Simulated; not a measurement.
# CaGe3, r2SCAN: a self-consistent calculation at fixed positions

Program: an electronic-structure code (development build), plane waves with its own PAW datasets. The cell is a known structure type with other elements put in, at an estimated volume. It was generated, and needn't be a real material.

## Input

Lengths are in Å, energies in eV and positions fractional. Keys for the starting density, mixing and convergence are left out.

```yaml
crystal:
  lattice:
    - [4.317965, 0.0, 0.0]
    - [0.0, 4.317965, 0.0]
    - [0.0, 0.0, 4.317965]
  atoms:
    - { symbol: Ca, position: [0.0, 0.0, 0.0] }
    - { symbol: Ge, position: [0.0, 0.5, 0.5] }
    - { symbol: Ge, position: [0.5, 0.0, 0.5] }
    - { symbol: Ge, position: [0.5, 0.5, 0.0] }
kpoints:
  mp_grid: { grid: [4, 4, 4], shift: [0.0, 0.0, 0.0] }
magnetization:
  spin_polarized: false
scf:
  occupations: { method: gaussian, width: 0.0546 }
  lower_state_search: "off"
hamiltonian:
  pseudopotentials: { kind: paw }
  xc: r2scan
basis:
  ecutwfc: 500
```

## Result

- Free energy: -14730.8180 eV per cell, -3682.7045 eV per atom (its zero depends on the PAW datasets)
- Energy extrapolated to zero smearing: -14730.8126 eV per cell
- Valence electrons: 52
- k-points at the start of the run: 10
- Spin: not polarised

Electrons near each atom are the smooth valence density's integral over a sphere (radii in Å: Ca 1.40, Ge 1.40). The spheres may overlap, only waves up to 11 Å⁻¹ are summed, and the values aren't ionic charges.

| Atom | Electrons |
|---|---|
| Ca 1 | 8.58 |
| Ge 2 | 12.78 |
| Ge 3 | 12.78 |
| Ge 4 | 12.78 |

Long-wave Fourier components of the smooth valence density, as the integral over the cell of the density times exp(-iG·r), in electrons:

| h k l | d, Å | Re | Im |
|---|---|---|---|
| 0 0 1 | 4.318 | -4.20 | 0.00 |
| 0 1 0 | 4.318 | -4.20 | 0.00 |
| 1 0 0 | 4.318 | -4.20 | 0.00 |
| 0 1 1 | 3.053 | -4.10 | 0.00 |
| 0 1 -1 | 3.053 | -4.10 | 0.00 |
| 1 0 1 | 3.053 | -4.10 | 0.00 |
| 1 0 -1 | 3.053 | -4.10 | 0.00 |
| 1 1 0 | 3.053 | -4.10 | 0.00 |
| 1 -1 0 | 3.053 | -4.10 | 0.00 |
| 1 1 1 | 2.493 | 30.4 | 0.00 |
| 1 1 -1 | 2.493 | 30.4 | 0.00 |
| 1 -1 1 | 2.493 | 30.4 | 0.00 |
| 1 -1 -1 | 2.493 | 30.4 | 0.00 |
| 0 0 2 | 2.159 | 27.1 | 0.00 |

This state isn't known to be the ground state.
